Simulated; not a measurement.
# Sr15O16, PBE +U: a self-consistent calculation at fixed positions

Program: an electronic-structure code (development build), plane waves with its own PAW datasets. The cell is a crystal's, with a point defect. It was generated, and needn't be a real material.

## Input

Lengths are in Å, energies in eV and positions fractional. Keys for the starting density, mixing and convergence are left out.

```yaml
crystal:
  lattice:
    - [-5.11524206, 5.11524206, 5.11524206]
    - [5.11524206, -5.11524206, 5.11524206]
    - [5.11524206, 5.11524206, -5.11524206]
  atoms:
    - { symbol: Sr, position: [0.0, 0.25, 0.75] }
    - { symbol: Sr, position: [0.0, 0.5, 0.5] }
    - { symbol: Sr, position: [0.0, 0.75, 0.25] }
    - { symbol: Sr, position: [0.25, 0.0, 0.75] }
    - { symbol: Sr, position: [0.25, 0.25, 0.5] }
    - { symbol: Sr, position: [0.25, 0.5, 0.25] }
    - { symbol: Sr, position: [0.25, 0.75, 0.0] }
    - { symbol: Sr, position: [0.5, 0.0, 0.5] }
    - { symbol: Sr, position: [0.5, 0.25, 0.25] }
    - { symbol: Sr, position: [0.5, 0.5, 0.0] }
    - { symbol: Sr, position: [0.5, 0.75, 0.75] }
    - { symbol: Sr, position: [0.75, 0.0, 0.25] }
    - { symbol: Sr, position: [0.75, 0.25, 0.0] }
    - { symbol: Sr, position: [0.75, 0.5, 0.75] }
    - { symbol: Sr, position: [0.75, 0.75, 0.5] }
    - { symbol: O, position: [0.5, 0.5, 0.5] }
    - { symbol: O, position: [0.5, 0.75, 0.25] }
    - { symbol: O, position: [0.5, 0.0, 0.0] }
    - { symbol: O, position: [0.5, 0.25, 0.75] }
    - { symbol: O, position: [0.75, 0.5, 0.25] }
    - { symbol: O, position: [0.73942411, 0.73942411, 0.0] }
    - { symbol: O, position: [0.73942411, 0.0, 0.73942411] }
    - { symbol: O, position: [0.75, 0.25, 0.5] }
    - { symbol: O, position: [0.0, 0.5, 0.0] }
    - { symbol: O, position: [0.0, 0.73942411, 0.73942411], spin: 1.0 }
    - { symbol: O, position: [0.0, 0.0, 0.5] }
    - { symbol: O, position: [0.0, 0.26057589, 0.26057589] }
    - { symbol: O, position: [0.25, 0.5, 0.75] }
    - { symbol: O, position: [0.25, 0.75, 0.5] }
    - { symbol: O, position: [0.26057589, 0.0, 0.26057589] }
    - { symbol: O, position: [0.26057589, 0.26057589, 0.0] }
kpoints:
  mp_grid: { grid: [3, 3, 3], shift: [0.5, 0.5, 0.5] }
magnetization:
  spin_polarized: true
scf:
  occupations: { method: fermi_dirac, width: 0.0384 }
hamiltonian:
  pseudopotentials: { kind: paw }
  xc: pbe
  hubbard:
    projectors: all-electron-ortho-atomic
    sites: [{ species: O, l: p, u_eff: 6.91 }]
basis:
  ecutwfc: 420
total_charge: -1
```

## Result

- Free energy: -62249.9222 eV per cell, -2008.0620 eV per atom (its zero depends on the PAW datasets)
- Energy extrapolated to zero smearing: -62249.9222 eV per cell
- Valence electrons: 247
- k-points at the start of the run: 6
- Spin: collinear

Electrons near each atom are the smooth valence density's integral over a sphere (radii in Å: Sr 1.40, O 0.95). The spheres may overlap, only waves up to 11 Å⁻¹ are summed, and the values aren't ionic charges. The spin moments are the program's own, from other spheres that don't overlap.

| Atom | Electrons | Spin moment, μB |
|---|---|---|
| Sr 1 | 8.13 | 0.00 |
| Sr 2 | 8.17 | 0.02 |
| Sr 3 | 8.13 | 0.00 |
| Sr 4 | 8.12 | 0.00 |
| Sr 5 | 8.12 | 0.00 |
| Sr 6 | 8.12 | 0.00 |
| Sr 7 | 8.12 | 0.00 |
| Sr 8 | 8.18 | 0.00 |
| Sr 9 | 8.13 | 0.00 |
| Sr 10 | 8.18 | 0.00 |
| Sr 11 | 8.13 | 0.00 |
| Sr 12 | 8.12 | 0.00 |
| Sr 13 | 8.12 | 0.00 |
| Sr 14 | 8.12 | 0.00 |
| Sr 15 | 8.12 | 0.00 |
| O 16 | 5.74 | 0.00 |
| O 17 | 5.74 | 0.00 |
| O 18 | 5.74 | 0.00 |
| O 19 | 5.74 | 0.00 |
| O 20 | 5.74 | 0.00 |
| O 21 | 5.72 | 0.00 |
| O 22 | 5.72 | 0.00 |
| O 23 | 5.74 | 0.00 |
| O 24 | 5.74 | 0.00 |
| O 25 | 5.50 | 0.86 |
| O 26 | 5.74 | 0.00 |
| O 27 | 5.71 | 0.03 |
| O 28 | 5.74 | 0.00 |
| O 29 | 5.74 | 0.00 |
| O 30 | 5.72 | 0.00 |
| O 31 | 5.72 | 0.00 |

Long-wave Fourier components of the smooth valence density, as its integral over the cell times exp(-iG·r), in electrons:

| h k l | d, Å | Re | Im |
|---|---|---|---|
| 0 0 1 | 7.234 | -9.76 | -0.36 |
| 0 1 0 | 7.234 | -9.76 | -0.36 |
| 0 1 -1 | 7.234 | -10.2 | 0.00 |
| 1 0 0 | 7.234 | -10.2 | 0.00 |
| 1 0 -1 | 7.234 | -9.76 | 0.36 |
| 1 -1 0 | 7.234 | -9.76 | 0.36 |
| 1 1 -1 | 5.115 | -7.33 | 0.00 |
| 1 -1 1 | 5.115 | -7.33 | 0.00 |
| 1 -1 -1 | 5.115 | -6.42 | 0.00 |
| 0 1 1 | 4.177 | -7.43 | -0.01 |
| 0 1 -2 | 4.177 | -7.72 | 0.39 |
| 0 2 -1 | 4.177 | -7.72 | -0.39 |
| 1 0 1 | 4.177 | -7.72 | -0.39 |
| 1 0 -2 | 4.177 | -7.43 | 0.01 |

This state isn't known to be the ground state.
